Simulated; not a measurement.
# N2AgTi, ωPBEh: a self-consistent calculation at fixed positions

Program: an electronic-structure code (development build), plane waves with its own PAW datasets. The cell is a known structure type with other elements put in, at an estimated volume. It was generated, and needn't be a real material.

## Input

Lengths are in Å, energies in eV and positions fractional. Keys for the starting density, mixing and convergence are left out.

```yaml
crystal:
  lattice:
    - [0.0, 2.9051759, 0.0]
    - [3.14203264, -1.45258744, 0.0]
    - [1.87575618, 0.0, -5.77743893]
  atoms:
    - { symbol: "N", position: [0.1457, 0.2914, 0.301], spin: 0.0 }
    - { symbol: "N", position: [0.8543, 0.7086, 0.699], spin: 0.0 }
    - { symbol: Ag, position: [0.0, 0.0, 0.0], spin: 0.0 }
    - { symbol: Ti, position: [0.5, 0.0, 0.5], spin: 1.0 }
kpoints:
  mp_grid: { grid: [7, 6, 3], shift: [0, 0, 0] }
magnetization:
  spin_polarized: true
scf:
  occupations: { method: fermi_dirac, width: 0.1044 }
hamiltonian:
  pseudopotentials: { kind: paw }
  xc: wpbeh
basis:
  ecutwfc: 420
```

## Result

- Free energy: -10858.4085 eV per cell, -2714.6021 eV per atom (its zero depends on the PAW datasets)
- Energy extrapolated to zero smearing: -10858.3931 eV per cell
- Valence electrons: 41
- k-points at the start of the run: 64
- Spin: collinear
- Total spin moment of the cell: about -1.0 μB

Electrons near each atom are the smooth valence density's integral over a sphere (radii in Å: N 1.02, Ag 1.40, Ti 1.40). The spheres may overlap, only waves up to 11 Å⁻¹ are summed, and the values aren't ionic charges. The spin moments are the program's own, from other spheres that don't overlap.

| Atom | Electrons | Spin moment, μB |
|---|---|---|
| N 1 | 4.84 | -0.42 |
| N 2 | 4.84 | -0.42 |
| Ag 3 | 17.95 | -0.12 |
| Ti 4 | 11.77 | 0.10 |

Long-wave Fourier components of the smooth valence density, as its integral over the cell times exp(-iG·r), in electrons:

| h k l | d, Å | Re | Im |
|---|---|---|---|
| 0 0 1 | 5.777 | 3.83 | 0.00 |
| 0 1 1 | 3.069 | -0.44 | 0.00 |
| 0 1 0 | 2.989 | 18.0 | 0.00 |
| 0 0 2 | 2.889 | 13.9 | 0.00 |
| 1 0 0 | 2.613 | 8.70 | 0.00 |
| 1 -1 0 | 2.613 | 8.70 | 0.00 |
| 1 -1 -1 | 2.511 | 11.6 | 0.00 |
| 1 0 1 | 2.511 | 11.6 | 0.00 |
| 0 1 2 | 2.498 | 21.8 | 0.00 |
| 0 1 -1 | 2.372 | 9.92 | 0.00 |
| 1 0 -1 | 2.268 | 18.0 | 0.00 |
| 1 -1 1 | 2.268 | 18.0 | 0.00 |
| 1 0 2 | 2.083 | 3.91 | 0.00 |
| 1 -1 -2 | 2.083 | 3.91 | 0.00 |

This state isn't known to be the ground state. A hybrid can settle in a wrong state on a partly filled d or f shell, so these values are doubtful.
